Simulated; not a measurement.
# Fe6Ge6Nb, PBE: a self-consistent calculation at fixed positions

Program: an electronic-structure code (development build), plane waves with its own PAW datasets. The cell is disordered. It was generated, and needn't be a real material.

## Input

Lengths are in Å, energies in eV and positions fractional. Keys for the starting density, mixing and convergence are left out.

```yaml
crystal:
  lattice:
    - [4.927769, -0.936815, -0.061274]
    - [0.02033, 5.719051, 0.683824]
    - [-0.110173, -0.091313, 6.217661]
  atoms:
    - { symbol: Fe, position: [0.096634, 0.784327, 0.094882] }
    - { symbol: Fe, position: [0.359045, 0.376697, 0.144263] }
    - { symbol: Fe, position: [0.661992, 0.722578, 0.470904] }
    - { symbol: Fe, position: [0.589261, 0.780144, 0.08417] }
    - { symbol: Fe, position: [0.600316, 0.173894, 0.912491] }
    - { symbol: Fe, position: [0.094958, 0.590601, 0.464142] }
    - { symbol: Ge, position: [0.883918, 0.364548, 0.178502] }
    - { symbol: Ge, position: [0.407877, 0.363465, 0.615047] }
    - { symbol: Ge, position: [0.058072, 0.334901, 0.846383] }
    - { symbol: Ge, position: [0.858021, 0.90789, 0.775169] }
    - { symbol: Nb, position: [0.100135, 0.04842, 0.417699] }
    - { symbol: Ge, position: [0.617485, 0.124137, 0.436813] }
    - { symbol: Ge, position: [0.351741, 0.841582, 0.743248] }
kpoints:
  mp_grid: { grid: [4, 3, 3], shift: [0.0, 0.5, 0.5] }
magnetization:
  spin_polarized: false
scf:
  occupations: { method: fermi_dirac }
  lower_state_search: "off"
hamiltonian:
  pseudopotentials: { kind: paw }
  xc: pbe
basis:
  ecutwfc: 420
```

## Result

- Free energy: -57196.9237 eV per cell, -4399.7634 eV per atom (its zero depends on the PAW datasets)
- Energy extrapolated to zero smearing: -57196.6070 eV per cell
- Valence electrons: 193
- k-points at the start of the run: 19
- Spin: not polarised

Electrons near each atom are the smooth valence density's integral over a sphere (radii in Å: Fe 1.40, Ge 1.40, Nb 1.40). The spheres may overlap, only waves up to 11 Å⁻¹ are summed, and the values aren't ionic charges.

| Atom | Electrons |
|---|---|
| Fe 1 | 15.88 |
| Fe 2 | 15.98 |
| Fe 3 | 16.12 |
| Fe 4 | 15.95 |
| Fe 5 | 16.26 |
| Fe 6 | 16.01 |
| Ge 7 | 13.67 |
| Ge 8 | 13.74 |
| Ge 9 | 13.44 |
| Ge 10 | 13.66 |
| Nb 11 | 11.90 |
| Ge 12 | 13.65 |
| Ge 13 | 13.49 |

Long-wave Fourier components of the smooth valence density, as its integral over the cell times exp(-iG·r), in electrons:

| h k l | d, Å | Re | Im |
|---|---|---|---|
| 0 0 1 | 6.185 | 1.11 | -3.39 |
| 0 1 0 | 5.633 | 0.97 | 3.35 |
| 1 0 0 | 4.931 | -6.57 | -0.04 |
| 0 1 1 | 4.391 | 5.03 | 9.75 |
| 1 -1 0 | 4.098 | -5.27 | 11.0 |
| 0 1 -1 | 3.970 | -0.30 | -21.9 |
| 1 0 -1 | 3.871 | -1.58 | 6.96 |
| 1 0 1 | 3.841 | 2.78 | -4.51 |
| 1 -1 -1 | 3.549 | -2.81 | 3.61 |
| 1 1 0 | 3.416 | -10.5 | 25.1 |
| 1 -1 1 | 3.297 | -14.9 | 3.26 |
| 0 0 2 | 3.093 | 17.0 | -5.60 |
| 1 1 1 | 3.063 | 0.23 | -3.28 |
| 1 1 -1 | 2.922 | 10.8 | -4.60 |

This state isn't known to be the ground state.
